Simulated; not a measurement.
# Te2ZnSb, PBE: a self-consistent calculation at fixed positions

Program: an electronic-structure code (development build), plane waves with its own PAW datasets. The cell is a known structure type with other elements put in, at an estimated volume. It was generated, and needn't be a real material.

## Input

Lengths are in Å, energies in eV and positions fractional. Keys for the starting density, mixing and convergence are left out.

```yaml
crystal:
  lattice:
    - [4.25895, 0.0, 0.0]
    - [-2.129475, 3.688363, 0.0]
    - [-2.129475, 1.229454, 6.954951]
  atoms:
    - { symbol: Te, position: [0.24998, 0.75002, 0.74994] }
    - { symbol: Te, position: [0.75002, 0.24998, 0.25006] }
    - { symbol: Zn, position: [0.5, 0.5, 0.5] }
    - { symbol: Sb, position: [0.0, 0.0, 0.0] }
kpoints:
  mp_grid: { grid: [5, 5, 3], shift: [0.0, 0.0, 0.5] }
magnetization:
  spin_polarized: false
scf:
  occupations: { method: cold, width: 0.2299 }
  lower_state_search: "off"
hamiltonian:
  pseudopotentials: { kind: paw }
  xc: pbe
basis:
  ecutwfc: 420
```

## Result

- Free energy: -23763.7560 eV per cell, -5940.9390 eV per atom (its zero depends on the PAW datasets)
- Energy extrapolated to zero smearing: -23763.7624 eV per cell
- Valence electrons: 59
- k-points at the start of the run: 24
- Spin: not polarised

Electrons near each atom are the smooth valence density's integral over a sphere (radii in Å: Te 1.40, Zn 1.40, Sb 1.40). The spheres may overlap, only waves up to 11 Å⁻¹ are summed, and the values aren't ionic charges.

| Atom | Electrons |
|---|---|
| Te 1 | 14.08 |
| Te 2 | 14.08 |
| Zn 3 | 10.97 |
| Sb 4 | 13.01 |

Long-wave Fourier components of the smooth valence density, as its integral over the cell times exp(-iG·r), in electrons:

| h k l | d, Å | Re | Im |
|---|---|---|---|
| 0 0 1 | 6.955 | 2.19 | 0.00 |
| 1 0 0 | 3.632 | 0.92 | 0.00 |
| 1 -1 -1 | 3.632 | 0.92 | 0.00 |
| 0 1 0 | 3.632 | 0.92 | 0.00 |
| 0 0 2 | 3.478 | -2.19 | 0.00 |
| 1 0 -1 | 3.477 | -2.19 | 0.00 |
| 1 -1 0 | 3.477 | -2.17 | 0.00 |
| 0 1 1 | 3.477 | -2.19 | 0.00 |
| 0 1 -1 | 3.012 | 36.1 | 0.00 |
| 1 0 1 | 3.012 | 36.1 | 0.00 |
| 1 -1 -2 | 3.012 | 36.1 | 0.00 |
| 1 0 -2 | 2.764 | 0.21 | 0.00 |
| 1 -1 1 | 2.764 | 0.23 | 0.00 |
| 0 1 2 | 2.764 | 0.21 | 0.00 |

This state isn't known to be the ground state.
